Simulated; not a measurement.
# O8C8H4Li4, a composed functional: a self-consistent calculation at fixed positions

Program: an electronic-structure code (development build), plane waves with its own PAW datasets. The cell is a slab in vacuum. It was generated, and needn't be a real material.

## Input

Lengths are in Å, energies in eV and positions fractional. Keys for the starting density, mixing and convergence are left out.

```yaml
crystal:
  lattice:
    - [7.427987, 0.0, 0.0]
    - [0.013177, 3.382303, 0.0]
    - [0.0, 0.0, 21.032107]
  atoms:
    - { symbol: O, position: [0.763231, 0.029838, 0.065998] }
    - { symbol: O, position: [0.917043, 0.293567, 0.286763] }
    - { symbol: O, position: [0.372061, 0.307533, 0.146327] }
    - { symbol: O, position: [0.538688, 0.585096, 0.375621] }
    - { symbol: O, position: [0.771649, 0.835241, 0.168833] }
    - { symbol: O, position: [0.923371, 0.142394, 0.397024] }
    - { symbol: O, position: [0.382414, 0.486006, 0.057856] }
    - { symbol: O, position: [0.542483, 0.759082, 0.27218] }
    - { symbol: C, position: [0.845119, 0.921971, 0.125] }
    - { symbol: C, position: [0.991016, 0.266134, 0.341] }
    - { symbol: C, position: [0.306153, 0.301311, 0.100386] }
    - { symbol: C, position: [0.466676, 0.607924, 0.317503] }
    - { symbol: C, position: [0.032173, 0.069126, 0.131222] }
    - { symbol: C, position: [0.161195, 0.415715, 0.35506] }
    - { symbol: C, position: [0.111021, 0.188767, 0.086368] }
    - { symbol: C, position: [0.271672, 0.51262, 0.308684] }
    - { symbol: H, position: [0.071952, 0.051219, 0.180746] }
    - { symbol: H, position: [0.243635, 0.378527, 0.403561] }
    - { symbol: H, position: [0.079157, 0.212575, 0.037875] }
    - { symbol: H, position: [0.235261, 0.426142, 0.259663] }
    - { symbol: Li, position: [0.655243, 0.499724, 0.036071] }
    - { symbol: Li, position: [0.800648, 0.804035, 0.256353] }
    - { symbol: Li, position: [0.512079, 0.767751, 0.186957] }
    - { symbol: Li, position: [0.650609, 0.08179, 0.407896] }
kpoints:
  mp_grid: { grid: [3, 5, 1], shift: [0.0, 0.5, 0.0] }
magnetization:
  spin_polarized: false
scf:
  occupations: { method: fermi_dirac, width: 0.0935 }
  lower_state_search: "off"
hamiltonian:
  pseudopotentials: { kind: paw }
  xc: { exchange: rpbe, correlation: pbe }
basis:
  ecutwfc: 420
```

## Result

- Free energy: -7455.7792 eV per cell, -310.6575 eV per atom (its zero depends on the PAW datasets)
- Energy extrapolated to zero smearing: -7455.7758 eV per cell
- Valence electrons: 96
- k-points at the start of the run: 8
- Spin: not polarised

Electrons near each atom are the smooth valence density's integral over a sphere (radii in Å: O 0.95, C 1.06, H 0.66, Li 1.40). The spheres may overlap, only waves up to 11 Å⁻¹ are summed, and the values aren't ionic charges.

| Atom | Electrons |
|---|---|
| O 1 | 5.79 |
| O 2 | 5.98 |
| O 3 | 6.34 |
| O 4 | 5.89 |
| O 5 | 6.27 |
| O 6 | 5.81 |
| O 7 | 6.04 |
| O 8 | 6.08 |
| C 9 | 5.86 |
| C 10 | 5.45 |
| C 11 | 6.68 |
| C 12 | 5.53 |
| C 13 | 5.08 |
| C 14 | 4.75 |
| C 15 | 5.02 |
| C 16 | 4.70 |
| H 17 | 0.89 |
| H 18 | 0.75 |
| H 19 | 0.92 |
| H 20 | 0.86 |
| Li 21 | 3.06 |
| Li 22 | 3.62 |
| Li 23 | 3.44 |
| Li 24 | 2.97 |

Long-wave Fourier components of the smooth valence density, as its integral over the cell times exp(-iG·r), in electrons:

| h k l | d, Å | Re | Im |
|---|---|---|---|
| 0 0 1 | 21.032 | 12.8 | -68.4 |
| 0 0 2 | 10.516 | -12.1 | -5.80 |
| 1 0 0 | 7.428 | -2.33 | 5.30 |
| 0 0 3 | 7.011 | 12.9 | -24.4 |
| 1 0 1 | 7.004 | 1.36 | 0.01 |
| 1 0 -1 | 7.004 | -6.61 | -2.77 |
| 1 0 2 | 6.067 | -0.41 | -0.54 |
| 1 0 -2 | 6.067 | 1.63 | -3.28 |
| 0 0 4 | 5.258 | -22.7 | -19.9 |
| 1 0 3 | 5.098 | -3.59 | -4.53 |
| 1 0 -3 | 5.098 | 0.58 | 0.41 |
| 1 0 4 | 4.292 | -11.4 | 5.45 |
| 1 0 -4 | 4.292 | 1.55 | 3.51 |
| 0 0 5 | 4.206 | -9.25 | 3.94 |

This state isn't known to be the ground state.
